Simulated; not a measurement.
# SrClO3, r2SCAN: a self-consistent calculation at fixed positions

Program: an electronic-structure code (development build), plane waves with its own PAW datasets. The cell is a known structure type with other elements put in, then strained and with its atoms displaced. It was generated, and needn't be a real material.

## Input

Lengths are in Å, energies in eV and positions fractional. Keys for the starting density, mixing and convergence are left out.

```yaml
crystal:
  lattice:
    - [3.863176, -0.078923, -0.036141]
    - [-0.078923, 3.848079, -0.040989]
    - [-0.036141, -0.040989, 3.998917]
  atoms:
    - { symbol: Sr, position: [0.976123, 0.029738, 0.065543] }
    - { symbol: Cl, position: [0.509639, 0.542667, 0.511172] }
    - { symbol: O, position: [0.014067, 0.514982, 0.522722] }
    - { symbol: O, position: [0.476334, 0.97189, 0.516264] }
    - { symbol: O, position: [0.527862, 0.529194, 0.03267] }
kpoints:
  mp_grid: { grid: [5, 5, 5], shift: [0.5, 0.0, 0.5] }
magnetization:
  spin_polarized: false
scf:
  occupations: { method: fermi_dirac }
  lower_state_search: "off"
hamiltonian:
  pseudopotentials: { kind: paw }
  xc: r2scan
basis:
  ecutwfc: 500
```

## Result

- Free energy: -6340.5441 eV per cell, -1268.1088 eV per atom (its zero depends on the PAW datasets)
- Energy extrapolated to zero smearing: -6340.5342 eV per cell
- Valence electrons: 35
- k-points at the start of the run: 63
- Spin: not polarised

Electrons near each atom are the smooth valence density's integral over a sphere (radii in Å: Sr 1.40, Cl 1.28, O 0.95). The spheres may overlap, only waves up to 11 Å⁻¹ are summed, and the values aren't ionic charges.

| Atom | Electrons |
|---|---|
| Sr 1 | 8.04 |
| Cl 2 | 6.85 |
| O 3 | 5.64 |
| O 4 | 5.75 |
| O 5 | 5.62 |

Long-wave Fourier components of the smooth valence density, as its integral over the cell times exp(-iG·r), in electrons:

| h k l | d, Å | Re | Im |
|---|---|---|---|
| 0 0 1 | 3.998 | -3.82 | -1.95 |
| 1 0 0 | 3.860 | -3.23 | 0.85 |
| 0 1 0 | 3.845 | -3.32 | 2.24 |
| 1 0 -1 | 2.804 | 2.02 | 3.01 |
| 0 1 -1 | 2.801 | 2.83 | -0.59 |
| 1 -1 0 | 2.782 | 2.50 | 2.05 |
| 1 0 1 | 2.751 | 2.91 | 1.26 |
| 0 1 1 | 2.742 | 2.01 | -2.91 |
| 1 1 0 | 2.670 | 2.39 | -2.97 |
| 1 -1 1 | 2.285 | 11.7 | -2.08 |
| 1 -1 -1 | 2.282 | 10.9 | 3.14 |
| 1 1 -1 | 2.249 | 11.0 | 2.31 |
| 1 1 1 | 2.192 | 10.3 | -2.70 |
| 0 0 2 | 1.999 | 11.4 | -4.55 |

This state isn't known to be the ground state.
